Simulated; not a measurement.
# Au4Tm2Si4, PBE +U: a self-consistent calculation at fixed positions

Program: an electronic-structure code (development build), plane waves with its own PAW datasets. The cell is a known structure type with other elements put in, at an estimated volume. It was generated, and needn't be a real material.

## Input

Lengths are in Å, energies in eV and positions fractional. Keys for the starting density, mixing and convergence are left out.

```yaml
crystal:
  lattice:
    - [4.28862543, 4.28862543, 0.0]
    - [-4.28862543, 4.28862543, 0.0]
    - [2.14431272, 2.14431272, -5.1384683]
  atoms:
    - { symbol: Au, position: [0.0, 0.75, 0.5] }
    - { symbol: Au, position: [0.5, 0.25, 0.5] }
    - { symbol: Au, position: [0.0, 0.25, 0.5] }
    - { symbol: Au, position: [0.5, 0.75, 0.5] }
    - { symbol: Tm, position: [0.0, 0.0, 0.0], spin: 2.0 }
    - { symbol: Tm, position: [0.5, 0.5, 0.0], spin: -2.0 }
    - { symbol: Si, position: [0.39, 0.0, 0.22] }
    - { symbol: Si, position: [0.89, 0.5, 0.22] }
    - { symbol: Si, position: [0.11, 0.5, 0.78] }
    - { symbol: Si, position: [0.61, 0.0, 0.78] }
kpoints:
  mp_grid: { grid: [4, 3, 4], shift: [0.0, 0.5, 0.5] }
magnetization:
  spin_polarized: true
scf:
  occupations: { method: fermi_dirac, width: 0.0714 }
hamiltonian:
  pseudopotentials: { kind: paw }
  xc: pbe
  hubbard:
    projectors: all-electron-ortho-atomic
    sites: [{ species: Tm, l: f, u: 6.66, j: 0.92 }]
basis:
  ecutwfc: 420
```

## Result

- Free energy: -80967.6953 eV per cell, -8096.7695 eV per atom (its zero depends on the PAW datasets)
- Energy extrapolated to zero smearing: -80967.6549 eV per cell
- Valence electrons: 138
- k-points at the start of the run: 24 (the crystal's symmetry wasn't imposed)
- Spin: collinear
- Total spin moment of the cell: about 0.0 μB

Electrons near each atom are the smooth valence density's integral over a sphere (radii in Å: Au 1.40, Tm 1.40, Si 1.40). The spheres may overlap, only waves up to 11 Å⁻¹ are summed, and the values aren't ionic charges. The spin moments are the program's own, from other spheres that don't overlap.

| Atom | Electrons | Spin moment, μB |
|---|---|---|
| Au 1 | 17.99 | 0.00 |
| Au 2 | 17.99 | 0.00 |
| Au 3 | 17.99 | 0.00 |
| Au 4 | 17.99 | 0.00 |
| Tm 5 | 20.90 | 1.09 |
| Tm 6 | 20.90 | -1.09 |
| Si 7 | 3.56 | 0.00 |
| Si 8 | 3.56 | 0.00 |
| Si 9 | 3.56 | 0.00 |
| Si 10 | 3.56 | 0.00 |

Long-wave Fourier components of the smooth valence density, as its integral over the cell times exp(-iG·r), in electrons:

| h k l | d, Å | Re | Im |
|---|---|---|---|
| 0 0 1 | 5.138 | -22.2 | 0.00 |
| 1 1 1 | 3.958 | 30.2 | 0.00 |
| 1 -1 1 | 3.958 | 30.2 | 0.00 |
| 1 1 0 | 3.958 | 30.2 | 0.00 |
| 1 -1 0 | 3.958 | 30.2 | 0.00 |
| 0 2 0 | 3.033 | -11.0 | 0.00 |
| 2 0 1 | 3.033 | -11.1 | 0.00 |
| 1 1 2 | 2.677 | 30.8 | 0.00 |
| 1 -1 2 | 2.677 | 30.8 | 0.00 |
| 1 1 -1 | 2.677 | 30.8 | 0.00 |
| 1 -1 -1 | 2.677 | 30.8 | 0.00 |
| 2 0 2 | 2.612 | 70.3 | 0.00 |
| 0 2 1 | 2.612 | 70.3 | 0.00 |
| 0 2 -1 | 2.612 | 70.3 | 0.00 |

This state isn't known to be the ground state. An open f shell has many self-consistent states, and a run often ends in a higher one.
